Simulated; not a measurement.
# O2Pa2, r2SCAN: a self-consistent calculation at fixed positions

Program: an electronic-structure code (development build), plane waves with its own PAW datasets. The cell is strained, with displaced atoms. It was generated, and needn't be a real material.

## Input

Lengths are in Å, energies in eV and positions fractional. Keys for the starting density, mixing and convergence are left out.

```yaml
crystal:
  lattice:
    - [-2.491236, 4.99318, 2.328283]
    - [2.466814, -0.048341, 2.400544]
    - [2.422637, 2.464372, -0.004164]
  atoms:
    - { symbol: O, position: [0.013978, 0.048748, 0.98757] }
    - { symbol: O, position: [0.511538, 0.52159, 0.995369] }
    - { symbol: Pa, position: [0.263496, 0.762053, 0.475351] }
    - { symbol: Pa, position: [0.750961, 0.248997, 0.513039] }
kpoints:
  mp_grid: { grid: [3, 6, 6], shift: [0.5, 0.0, 0.5] }
magnetization:
  spin_polarized: false
scf:
  occupations: { method: fermi_dirac }
  lower_state_search: "off"
hamiltonian:
  pseudopotentials: { kind: paw }
  xc: r2scan
basis:
  ecutwfc: 500
```

## Result

- Free energy: -28457.2593 eV per cell, -7114.3148 eV per atom (its zero depends on the PAW datasets)
- Energy extrapolated to zero smearing: -28457.1577 eV per cell
- Valence electrons: 38
- k-points at the start of the run: 54
- Spin: not polarised

Electrons near each atom are the smooth valence density's integral over a sphere (radii in Å: O 0.95, Pa 1.40). The spheres may overlap, only waves up to 11 Å⁻¹ are summed, and the values aren't ionic charges.

| Atom | Electrons |
|---|---|
| O 1 | 5.78 |
| O 2 | 5.82 |
| Pa 3 | 9.98 |
| Pa 4 | 9.96 |

Long-wave Fourier components of the smooth valence density, as the integral over the cell of the density times exp(-iG·r), in electrons:

| h k l | d, Å | Re | Im |
|---|---|---|---|
| 1 0 0 | 5.623 | -0.77 | -0.05 |
| 1 0 1 | 2.980 | -0.73 | 0.15 |
| 0 1 1 | 2.940 | 0.65 | -0.52 |
| 0 1 0 | 2.922 | 0.24 | -0.73 |
| 1 -1 0 | 2.868 | -0.24 | 1.29 |
| 2 0 0 | 2.812 | 0.09 | -0.60 |
| 0 0 1 | 2.801 | 0.23 | 0.15 |
| 1 1 1 | 2.795 | -0.07 | -1.70 |
| 2 0 1 | 2.492 | 14.0 | -1.17 |
| 1 -1 -1 | 2.450 | 13.5 | 0.37 |
| 1 1 0 | 2.384 | 12.5 | -2.61 |
| 2 -1 0 | 2.299 | 0.17 | 0.51 |
| 2 1 1 | 2.216 | -0.16 | -0.51 |
| 1 0 -1 | 2.205 | 0.68 | -0.28 |

This state isn't known to be the ground state.
